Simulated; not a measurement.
# Ni2LiSn, PBEsol with spin-orbit coupling: a self-consistent calculation at fixed positions

Program: an electronic-structure code (development build), plane waves with its own PAW datasets. The cell matches entry 7222889 of the Crystallography Open Database, at 0.973 times its volume per atom.

## Input

Lengths are in Å, energies in eV and positions fractional. Keys for the starting density, mixing and convergence are left out.

```yaml
crystal:
  lattice:
    - [0.0, 2.954117, 2.954117]
    - [2.954117, 0.0, 2.954117]
    - [2.954117, 2.954117, 0.0]
  atoms:
    - { symbol: Ni, position: [0.25, 0.25, 0.25] }
    - { symbol: Ni, position: [0.75, 0.75, 0.75] }
    - { symbol: Li, position: [0.5, 0.5, 0.5] }
    - { symbol: Sn, position: [0.0, 0.0, 0.0] }
kpoints:
  mp_grid: { grid: [5, 5, 5], shift: [0.0, 0.0, 0.0] }
magnetization:
  noncollinear: true
  spin_orbit: true
scf:
  occupations: { method: cold, width: 0.118 }
hamiltonian:
  pseudopotentials: { kind: paw_fr }
  xc: pbesol
basis:
  ecutwfc: 420
```

## Result

- Free energy: -17766.5478 eV per cell, -4441.6370 eV per atom (its zero depends on the PAW datasets)
- Energy extrapolated to zero smearing: -17766.5455 eV per cell
- Valence electrons: 53
- k-points at the start of the run: 10
- Spin: spinor wavefunctions, with every site's spin moment under 0.01 μB

Electrons near each atom are the smooth valence density's integral over a sphere (radii in Å: Ni 1.38, Li 1.40, Sn 1.40). The spheres may overlap, only waves up to 11 Å⁻¹ are summed, and the values aren't ionic charges.

| Atom | Electrons |
|---|---|
| Ni 1 | 17.77 |
| Ni 2 | 17.77 |
| Li 3 | 3.40 |
| Sn 4 | 12.79 |

Long-wave Fourier components of the smooth valence density, as its integral over the cell times exp(-iG·r), in electrons:

| h k l | d, Å | Re | Im |
|---|---|---|---|
| 0 0 1 | 3.411 | 6.98 | 0.00 |
| 0 1 0 | 3.411 | 6.98 | 0.00 |
| 1 0 0 | 3.411 | 6.98 | 0.00 |
| 1 1 1 | 3.411 | 6.98 | 0.00 |
| 0 1 1 | 2.954 | -17.1 | 0.00 |
| 1 0 1 | 2.954 | -17.1 | 0.00 |
| 1 1 0 | 2.954 | -17.1 | 0.00 |
| 0 1 -1 | 2.089 | 28.7 | 0.00 |
| 1 0 -1 | 2.089 | 28.7 | 0.00 |
| 1 1 2 | 2.089 | 28.7 | 0.00 |
| 1 2 1 | 2.089 | 28.7 | 0.00 |
| 1 -1 0 | 2.089 | 28.7 | 0.00 |
| 2 1 1 | 2.089 | 28.7 | 0.00 |
| 0 1 2 | 1.781 | 2.99 | 0.00 |

This state isn't known to be the ground state.
